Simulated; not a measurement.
# Sb2Nb2, PBE: a self-consistent calculation at fixed positions

Program: an electronic-structure code (development build), plane waves with its own PAW datasets. The cell is a known structure type with other elements put in, then strained and with its atoms displaced. It was generated, and needn't be a real material.

## Input

Lengths are in Å, energies in eV and positions fractional. Keys for the starting density, mixing and convergence are left out.

```yaml
crystal:
  lattice:
    - [-0.046008, 3.624596, 0.003321]
    - [3.600785, -0.046008, 0.055573]
    - [1.683363, 1.783675, -6.341012]
  atoms:
    - { symbol: Sb, position: [0.363507, 0.440051, 0.156541] }
    - { symbol: Sb, position: [0.160637, 0.5781, 0.68595] }
    - { symbol: Nb, position: [0.976706, 0.027825, 0.98263] }
    - { symbol: Nb, position: [0.653596, 0.276823, 0.509826] }
kpoints:
  mp_grid: { grid: [5, 5, 3], shift: [0.0, 0.5, 0.0] }
magnetization:
  spin_polarized: false
scf:
  occupations: { method: fermi_dirac }
  lower_state_search: "off"
hamiltonian:
  pseudopotentials: { kind: paw }
  xc: pbe
basis:
  ecutwfc: 420
```

## Result

- Free energy: -22071.7760 eV per cell, -5517.9440 eV per atom (its zero depends on the PAW datasets)
- Energy extrapolated to zero smearing: -22071.7513 eV per cell
- Valence electrons: 56
- k-points at the start of the run: 38
- Spin: not polarised

Electrons near each atom are the smooth valence density's integral over a sphere (radii in Å: Sb 1.40, Nb 1.40). The spheres may overlap, only waves up to 11 Å⁻¹ are summed, and the values aren't ionic charges.

| Atom | Electrons |
|---|---|
| Sb 1 | 13.40 |
| Sb 2 | 13.76 |
| Nb 3 | 11.58 |
| Nb 4 | 11.51 |

Long-wave Fourier components of the smooth valence density, as its integral over the cell times exp(-iG·r), in electrons:

| h k l | d, Å | Re | Im |
|---|---|---|---|
| 0 0 1 | 6.368 | 2.08 | 3.04 |
| 0 1 0 | 3.491 | -11.6 | -8.14 |
| 1 0 0 | 3.488 | 2.04 | -8.38 |
| 1 0 1 | 3.483 | 7.56 | 4.63 |
| 0 1 1 | 3.436 | 0.69 | 2.75 |
| 0 0 2 | 3.184 | 4.15 | -14.6 |
| 0 1 -1 | 2.787 | 11.3 | 1.52 |
| 1 0 -1 | 2.760 | 4.03 | -13.8 |
| 1 0 2 | 2.753 | -8.89 | 16.7 |
| 0 1 2 | 2.705 | 12.1 | 5.27 |
| 1 -1 0 | 2.587 | 1.54 | 5.28 |
| 1 1 1 | 2.522 | 0.95 | -3.22 |
| 1 -1 1 | 2.413 | 13.9 | -5.22 |
| 1 -1 -1 | 2.380 | 14.6 | 16.1 |

This state isn't known to be the ground state.
